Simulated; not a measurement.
# TiNi2Sn, PBE: a self-consistent calculation at fixed positions

Program: an electronic-structure code (development build), plane waves with its own PAW datasets. The cell is a known structure type with other elements put in, at an estimated volume. It was generated, and needn't be a real material.

## Input

Lengths are in Å, energies in eV and positions fractional. Keys for the starting density, mixing and convergence are left out.

```yaml
crystal:
  lattice:
    - [0.0, 3.042724, 3.042724]
    - [3.042724, 0.0, 3.042724]
    - [3.042724, 3.042724, 0.0]
  atoms:
    - { symbol: Ti, position: [0.5, 0.5, 0.5] }
    - { symbol: Ni, position: [0.75, 0.75, 0.75] }
    - { symbol: Sn, position: [0.0, 0.0, 0.0] }
    - { symbol: Ni, position: [0.25, 0.25, 0.25] }
kpoints:
  mp_grid: { grid: [5, 5, 5], shift: [0.0, 0.0, 0.0] }
magnetization:
  spin_polarized: false
scf:
  occupations: { method: fermi_dirac, width: 0.1049 }
  lower_state_search: "off"
hamiltonian:
  pseudopotentials: { kind: paw }
  xc: pbe
basis:
  ecutwfc: 420
```

## Result

- Free energy: -20205.0912 eV per cell, -5051.2728 eV per atom (its zero depends on the PAW datasets)
- Energy extrapolated to zero smearing: -20205.0575 eV per cell
- Valence electrons: 62
- k-points at the start of the run: 10
- Spin: not polarised

Electrons near each atom are the smooth valence density's integral over a sphere (radii in Å: Ti 1.40, Ni 1.38, Sn 1.40). The spheres may overlap, only waves up to 11 Å⁻¹ are summed, and the values aren't ionic charges.

| Atom | Electrons |
|---|---|
| Ti 1 | 11.06 |
| Ni 2 | 17.83 |
| Sn 3 | 12.65 |
| Ni 4 | 17.83 |

Long-wave Fourier components of the smooth valence density, as its integral over the cell times exp(-iG·r), in electrons:

| h k l | d, Å | Re | Im |
|---|---|---|---|
| 0 0 1 | 3.513 | 1.07 | 0.00 |
| 0 1 0 | 3.513 | 1.07 | 0.00 |
| 1 0 0 | 3.513 | 1.07 | 0.00 |
| 1 1 1 | 3.513 | 1.07 | 0.00 |
| 0 1 1 | 3.043 | -11.9 | 0.00 |
| 1 0 1 | 3.043 | -11.9 | 0.00 |
| 1 1 0 | 3.043 | -11.9 | 0.00 |
| 0 1 -1 | 2.151 | 33.2 | 0.00 |
| 1 0 -1 | 2.151 | 33.2 | 0.00 |
| 1 1 2 | 2.151 | 33.2 | 0.00 |
| 1 2 1 | 2.151 | 33.2 | 0.00 |
| 1 -1 0 | 2.151 | 33.2 | 0.00 |
| 2 1 1 | 2.151 | 33.2 | 0.00 |
| 0 1 2 | 1.835 | 0.35 | 0.00 |

This state isn't known to be the ground state.
